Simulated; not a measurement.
# Sn2ZnNa6, PBE: a self-consistent calculation at fixed positions

Program: an electronic-structure code (development build), plane waves with its own PAW datasets. The cell matches entry 4101591 of the Crystallography Open Database, at 1.039 times its volume per atom.

## Input

Lengths are in Å, energies in eV and positions fractional. Keys for the starting density, mixing and convergence are left out.

```yaml
crystal:
  lattice:
    - [0.0, 5.543244, 0.0]
    - [5.102888, -2.771622, 0.0]
    - [1.324523, 0.0, -9.341621]
  atoms:
    - { symbol: Sn, position: [0.14474, 0.28948, 0.75097] }
    - { symbol: Sn, position: [0.85526, 0.71052, 0.24903] }
    - { symbol: Zn, position: [0.0, 0.0, 0.0] }
    - { symbol: Na, position: [0.4703, 0.9406, 0.7247] }
    - { symbol: Na, position: [0.5297, 0.0594, 0.2753] }
    - { symbol: Na, position: [0.2926, 0.5852, 0.0705] }
    - { symbol: Na, position: [0.7074, 0.4148, 0.9295] }
    - { symbol: Na, position: [0.1736, 0.3472, 0.4092] }
    - { symbol: Na, position: [0.8264, 0.6528, 0.5908] }
kpoints:
  mp_grid: { grid: [4, 4, 2], shift: [0.0, 0.0, 0.0] }
magnetization:
  spin_polarized: false
scf:
  occupations: { method: fermi_dirac, width: 0.1165 }
  lower_state_search: "off"
hamiltonian:
  pseudopotentials: { kind: paw }
  xc: pbe
basis:
  ecutwfc: 420
```

## Result

- Free energy: -24287.4567 eV per cell, -2698.6063 eV per atom (its zero depends on the PAW datasets)
- Energy extrapolated to zero smearing: -24287.4192 eV per cell
- Valence electrons: 94
- k-points at the start of the run: 14
- Spin: not polarised

Electrons near each atom are the smooth valence density's integral over a sphere (radii in Å: Sn 1.40, Zn 1.40, Na 1.40). The spheres may overlap, only waves up to 11 Å⁻¹ are summed, and the values aren't ionic charges.

| Atom | Electrons |
|---|---|
| Sn 1 | 12.26 |
| Sn 2 | 12.26 |
| Zn 3 | 11.15 |
| Na 4 | 8.23 |
| Na 5 | 8.23 |
| Na 6 | 8.25 |
| Na 7 | 8.25 |
| Na 8 | 8.22 |
| Na 9 | 8.22 |

Long-wave Fourier components of the smooth valence density, as its integral over the cell times exp(-iG·r), in electrons:

| h k l | d, Å | Re | Im |
|---|---|---|---|
| 0 0 1 | 9.342 | 10.0 | 0.00 |
| 0 1 0 | 5.052 | -3.09 | 0.00 |
| 1 0 0 | 4.860 | 12.0 | 0.00 |
| 1 -1 0 | 4.860 | 12.0 | 0.00 |
| 0 1 1 | 4.731 | 15.9 | 0.00 |
| 0 0 2 | 4.671 | -10.5 | 0.00 |
| 1 0 1 | 4.436 | 9.15 | 0.00 |
| 1 -1 -1 | 4.436 | 9.15 | 0.00 |
| 0 1 -1 | 4.204 | -8.37 | 0.00 |
| 1 0 -1 | 4.197 | -3.05 | 0.00 |
| 1 -1 1 | 4.197 | -3.05 | 0.00 |
| 0 1 2 | 3.698 | 8.24 | 0.00 |
| 1 0 2 | 3.487 | 11.5 | 0.00 |
| 1 -1 -2 | 3.487 | 11.5 | 0.00 |

This state isn't known to be the ground state.
